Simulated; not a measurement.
# Ir4B4Y2, a composed functional: a self-consistent calculation at fixed positions

Program: an electronic-structure code (development build), plane waves with its own PAW datasets. The cell is strained, with displaced atoms. It was generated, and needn't be a real material.

## Input

Lengths are in Å, energies in eV and positions fractional. Keys for the starting density, mixing and convergence are left out.

```yaml
crystal:
  lattice:
    - [0.158553, 4.604187, 2.697639]
    - [-0.095074, -4.70431, 2.858625]
    - [5.406256, 0.198611, -2.71835]
  atoms:
    - { symbol: Ir, position: [0.75843, 0.506431, 0.999396] }
    - { symbol: Ir, position: [0.002605, 0.762965, 0.505293] }
    - { symbol: Ir, position: [0.25853, 0.506445, 0.005937] }
    - { symbol: Ir, position: [0.992536, 0.238653, 0.496025] }
    - { symbol: B, position: [0.690756, 0.800032, 0.247436] }
    - { symbol: B, position: [0.051256, 0.453448, 0.254108] }
    - { symbol: B, position: [0.303973, 0.207899, 0.756194] }
    - { symbol: B, position: [0.941501, 0.551351, 0.751054] }
    - { symbol: "Y", position: [0.374292, 0.119321, 0.244822] }
    - { symbol: "Y", position: [0.625003, 0.877813, 0.745973] }
kpoints:
  mp_grid: { grid: [3, 2, 2], shift: [0, 0, 0] }
magnetization:
  spin_polarized: false
scf:
  occupations: { method: fermi_dirac }
hamiltonian:
  pseudopotentials: { kind: paw }
  xc:
    exchange: pbe
    correlation: pbe
    exx: { coeff: 0.252, omega: 0.217 }
basis:
  ecutwfc: 420
```

## Result

The hybrid ran on the mesh above. Its free energy and density were then corrected to a 4×4×4 mesh, by adding the change that a PBE run showed between the two meshes.

- Free energy: -56082.4212 eV per cell, -5608.2421 eV per atom (its zero depends on the PAW datasets)
- Valence electrons: 102
- k-points at the start of the run: 8
- Spin: not polarised

Electrons near each atom are the smooth valence density's integral over a sphere (radii in Å: Ir 1.40, B 1.15, Y 1.40). The spheres may overlap, only waves up to 11 Å⁻¹ are summed, and the values aren't ionic charges.

| Atom | Electrons |
|---|---|
| Ir 1 | 16.72 |
| Ir 2 | 16.59 |
| Ir 3 | 16.71 |
| Ir 4 | 16.59 |
| B 5 | 3.35 |
| B 6 | 3.27 |
| B 7 | 3.28 |
| B 8 | 3.32 |
| Y 9 | 8.83 |
| Y 10 | 8.83 |

Long-wave Fourier components of the smooth valence density, as its integral over the cell times exp(-iG·r), in electrons:

| h k l | d, Å | Re | Im |
|---|---|---|---|
| 0 0 1 | 5.431 | 0.14 | -0.36 |
| 1 -1 0 | 4.647 | 0.86 | 0.04 |
| 0 1 -1 | 4.438 | -20.0 | 0.48 |
| 0 1 0 | 4.411 | -16.3 | 1.19 |
| 1 0 0 | 4.385 | 18.2 | 0.45 |
| 1 0 -1 | 4.234 | -17.6 | -0.85 |
| 1 -1 1 | 3.631 | -8.02 | -0.20 |
| 1 -1 -1 | 3.438 | 5.83 | -0.69 |
| 1 0 1 | 2.935 | -25.6 | -0.41 |
| 0 1 -2 | 2.911 | -24.7 | 0.55 |
| 0 1 1 | 2.889 | -26.4 | 0.79 |
| 1 0 -2 | 2.802 | 24.6 | -0.06 |
| 1 1 -1 | 2.776 | -1.56 | 0.00 |
| 0 0 2 | 2.715 | 21.7 | -1.15 |

This state isn't known to be the ground state.
